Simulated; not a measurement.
# BiCu6O8, PBEsol: a self-consistent calculation at fixed positions

Program: an electronic-structure code (development build), plane waves with its own PAW datasets. The cell is a known structure type with other elements put in, at an estimated volume. It was generated, and needn't be a real material.

## Input

Lengths are in Å, energies in eV and positions fractional. Keys for the starting density, mixing and convergence are left out.

```yaml
crystal:
  lattice:
    - [0.0, 4.722234, 4.722234]
    - [4.722234, 0.0, 4.722234]
    - [4.722234, 4.722234, 0.0]
  atoms:
    - { symbol: Bi, position: [0.0, 0.0, 0.0] }
    - { symbol: Cu, position: [0.0, 0.0, 0.5] }
    - { symbol: Cu, position: [0.5, 0.5, 0.0] }
    - { symbol: Cu, position: [0.5, 0.0, 0.0] }
    - { symbol: Cu, position: [0.0, 0.5, 0.5] }
    - { symbol: Cu, position: [0.5, 0.0, 0.5] }
    - { symbol: Cu, position: [0.0, 0.5, 0.0] }
    - { symbol: O, position: [0.145, 0.145, 0.145] }
    - { symbol: O, position: [0.435, 0.855, 0.855] }
    - { symbol: O, position: [0.145, 0.145, 0.565] }
    - { symbol: O, position: [0.855, 0.435, 0.855] }
    - { symbol: O, position: [0.565, 0.145, 0.145] }
    - { symbol: O, position: [0.855, 0.855, 0.855] }
    - { symbol: O, position: [0.145, 0.565, 0.145] }
    - { symbol: O, position: [0.855, 0.855, 0.435] }
kpoints:
  mp_grid: { grid: [4, 4, 4], shift: [0.0, 0.0, 0.0] }
magnetization:
  spin_polarized: false
scf:
  occupations: { method: fermi_dirac }
  lower_state_search: "off"
hamiltonian:
  pseudopotentials: { kind: paw }
  xc: pbesol
basis:
  ecutwfc: 420
```

## Result

- Free energy: -56251.0874 eV per cell, -3750.0725 eV per atom (its zero depends on the PAW datasets)
- Energy extrapolated to zero smearing: -56250.9400 eV per cell
- Valence electrons: 177
- k-points at the start of the run: 8
- Spin: not polarised

Electrons near each atom are the smooth valence density's integral over a sphere (radii in Å: Bi 1.40, Cu 1.40, O 0.95). The spheres may overlap, only waves up to 11 Å⁻¹ are summed, and the values aren't ionic charges.

| Atom | Electrons |
|---|---|
| Bi 1 | 12.75 |
| Cu 2 | 18.99 |
| Cu 3 | 18.99 |
| Cu 4 | 18.99 |
| Cu 5 | 18.99 |
| Cu 6 | 18.99 |
| Cu 7 | 18.99 |
| O 8 | 5.60 |
| O 9 | 5.60 |
| O 10 | 5.60 |
| O 11 | 5.60 |
| O 12 | 5.60 |
| O 13 | 5.60 |
| O 14 | 5.60 |
| O 15 | 5.60 |

Long-wave Fourier components of the smooth valence density, as its integral over the cell times exp(-iG·r), in electrons:

| h k l | d, Å | Re | Im |
|---|---|---|---|
| 0 0 1 | 5.453 | 22.1 | 0.00 |
| 0 1 0 | 5.453 | 22.1 | 0.00 |
| 1 0 0 | 5.453 | 22.1 | 0.00 |
| 1 1 1 | 5.453 | 22.1 | 0.00 |
| 0 1 1 | 4.722 | -33.2 | 0.00 |
| 1 0 1 | 4.722 | -33.2 | 0.00 |
| 1 1 0 | 4.722 | -33.2 | 0.00 |
| 0 1 -1 | 3.339 | -19.1 | 0.00 |
| 1 0 -1 | 3.339 | -19.1 | 0.00 |
| 1 1 2 | 3.339 | -19.1 | 0.00 |
| 1 2 1 | 3.339 | -19.1 | 0.00 |
| 1 -1 0 | 3.339 | -19.1 | 0.00 |
| 2 1 1 | 3.339 | -19.1 | 0.00 |
| 0 1 2 | 2.848 | -4.37 | 0.00 |

This state isn't known to be the ground state.
